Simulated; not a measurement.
# O6Pb2TeMg, r2SCAN: a self-consistent calculation at fixed positions

Program: an electronic-structure code (development build), plane waves with its own PAW datasets. The cell is disordered. It was generated, and needn't be a real material.

## Input

Lengths are in Å, energies in eV and positions fractional. Keys for the starting density, mixing and convergence are left out.

```yaml
crystal:
  lattice:
    - [4.867836, -0.696122, -0.166988]
    - [-0.082565, 5.309143, -0.255942]
    - [0.079809, -0.543939, 5.447601]
  atoms:
    - { symbol: O, position: [0.252234, 0.503385, 0.005961] }
    - { symbol: O, position: [0.608885, 0.117161, 0.813619] }
    - { symbol: O, position: [0.089504, 0.740403, 0.53033] }
    - { symbol: O, position: [0.445318, 0.983625, 0.378748] }
    - { symbol: O, position: [0.752575, 0.819508, 0.4194] }
    - { symbol: O, position: [0.377574, 0.559233, 0.416271] }
    - { symbol: Pb, position: [0.101504, 0.211207, 0.599803] }
    - { symbol: Pb, position: [0.086791, 0.961759, 0.06062] }
    - { symbol: Te, position: [0.698295, 0.56081, 0.74827] }
    - { symbol: Mg, position: [0.760897, 0.381567, 0.222362] }
kpoints:
  mp_grid: { grid: [4, 4, 4], shift: [0.5, 0.0, 0.0] }
magnetization:
  spin_polarized: false
scf:
  occupations: { method: fermi_dirac, width: 0.0419 }
  lower_state_search: "off"
hamiltonian:
  pseudopotentials: { kind: paw }
  xc: r2scan
basis:
  ecutwfc: 500
```

## Result

- Free energy: -36157.0882 eV per cell, -3615.7088 eV per atom (its zero depends on the PAW datasets)
- Energy extrapolated to zero smearing: -36157.0773 eV per cell
- Valence electrons: 90
- k-points at the start of the run: 32
- Spin: not polarised

Electrons near each atom are the smooth valence density's integral over a sphere (radii in Å: O 0.95, Pb 1.40, Te 1.40, Mg 1.40). The spheres may overlap, only waves up to 11 Å⁻¹ are summed, and the values aren't ionic charges.

| Atom | Electrons |
|---|---|
| O 1 | 5.44 |
| O 2 | 5.46 |
| O 3 | 5.43 |
| O 4 | 5.43 |
| O 5 | 5.44 |
| O 6 | 5.41 |
| Pb 7 | 11.97 |
| Pb 8 | 11.90 |
| Te 9 | 13.88 |
| Mg 10 | 8.73 |

Long-wave Fourier components of the smooth valence density, as the integral over the cell of the density times exp(-iG·r), in electrons:

| h k l | d, Å | Re | Im |
|---|---|---|---|
| 0 0 1 | 5.413 | -8.55 | 3.75 |
| 0 1 0 | 5.192 | -3.95 | 0.30 |
| 1 0 0 | 4.859 | 5.39 | 3.32 |
| 0 1 -1 | 4.064 | -1.52 | 2.03 |
| 1 -1 0 | 3.864 | 8.88 | -8.23 |
| 1 0 -1 | 3.669 | 6.56 | 0.18 |
| 1 0 1 | 3.565 | -2.28 | -0.37 |
| 0 1 1 | 3.494 | 2.89 | -8.43 |
| 1 1 0 | 3.298 | 6.17 | -10.3 |
| 1 -1 1 | 3.286 | -1.13 | 1.98 |
| 1 -1 -1 | 3.021 | -2.64 | -13.7 |
| 1 1 -1 | 2.972 | 7.31 | 10.0 |
| 0 0 2 | 2.707 | 1.63 | -1.17 |
| 1 1 1 | 2.683 | 11.4 | -3.21 |

This state isn't known to be the ground state.
